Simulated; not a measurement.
# Ce2AsTeO6, r2SCAN: a self-consistent calculation at fixed positions

Program: an electronic-structure code (development build), plane waves with its own PAW datasets. The cell is a known structure type with other elements put in, at an estimated volume. It was generated, and needn't be a real material.

## Input

Lengths are in Å, energies in eV and positions fractional. Keys for the starting density, mixing and convergence are left out.

```yaml
crystal:
  lattice:
    - [2.77250745, 4.8021194, 0.0]
    - [-2.77250745, 4.8021194, 0.0]
    - [0.0, -3.20141327, 5.303424]
  atoms:
    - { symbol: Ce, position: [0.30167, 0.30167, 0.90501] }
    - { symbol: Ce, position: [0.03233, 0.03233, 0.09699] }
    - { symbol: As, position: [0.50701, 0.50701, 0.52103] }
    - { symbol: Te, position: [0.82695, 0.82695, 0.48085] }
    - { symbol: O, position: [0.873, 0.617, 0.725] }
    - { symbol: O, position: [0.235, 0.873, 0.725] }
    - { symbol: O, position: [0.617, 0.235, 0.725] }
    - { symbol: O, position: [0.103, 0.455, 0.275] }
    - { symbol: O, position: [0.717, 0.103, 0.275] }
    - { symbol: O, position: [0.455, 0.717, 0.275] }
kpoints:
  mp_grid: { grid: [4, 4, 4], shift: [0.0, 0.0, 0.5] }
magnetization:
  spin_polarized: true
scf:
  occupations: { method: gaussian, width: 0.0328 }
hamiltonian:
  pseudopotentials: { kind: paw }
  xc: r2scan
basis:
  ecutwfc: 500
```

## Result

- Free energy: -28452.0158 eV per cell, -2845.2016 eV per atom (its zero depends on the PAW datasets)
- Energy extrapolated to zero smearing: -28452.0146 eV per cell
- Valence electrons: 91
- k-points at the start of the run: 12
- Spin: collinear
- Total spin moment of the cell: about 3.0 μB

Electrons near each atom are the smooth valence density's integral over a sphere (radii in Å: Ce 1.40, As 1.40, Te 1.40, O 0.95). The spheres may overlap, only waves up to 11 Å⁻¹ are summed, and the values aren't ionic charges. The spin moments are the program's own, from other spheres that don't overlap.

| Atom | Electrons | Spin moment, μB |
|---|---|---|
| Ce 1 | 9.55 | 1.06 |
| Ce 2 | 9.60 | 1.07 |
| As 3 | 14.13 | 0.02 |
| Te 4 | 14.26 | 0.03 |
| O 5 | 5.75 | 0.00 |
| O 6 | 5.75 | 0.00 |
| O 7 | 5.75 | 0.00 |
| O 8 | 5.75 | 0.00 |
| O 9 | 5.75 | 0.00 |
| O 10 | 5.75 | 0.00 |

Long-wave Fourier components of the smooth valence density, as its integral over the cell times exp(-iG·r), in electrons:

| h k l | d, Å | Re | Im |
|---|---|---|---|
| 0 0 1 | 5.303 | -16.5 | 0.02 |
| 0 1 0 | 4.597 | -3.15 | 5.08 |
| 1 0 0 | 4.597 | -3.15 | 5.08 |
| 1 1 -1 | 4.597 | -3.15 | -5.08 |
| 1 1 0 | 4.111 | 7.78 | 12.5 |
| 0 1 -1 | 4.111 | 7.78 | -12.5 |
| 1 0 -1 | 4.111 | 7.78 | -12.5 |
| 0 1 1 | 3.063 | 10.1 | -17.2 |
| 1 0 1 | 3.063 | 10.1 | -17.2 |
| 1 1 -2 | 3.063 | 10.1 | 17.2 |
| 1 2 -1 | 2.772 | 14.0 | 0.06 |
| 2 1 -1 | 2.772 | 14.0 | -0.06 |
| 1 -1 0 | 2.772 | 14.0 | 0.06 |
| 0 1 -2 | 2.653 | -4.32 | 5.83 |

This state isn't known to be the ground state. An open f shell has many self-consistent states, and a run often ends in a higher one.
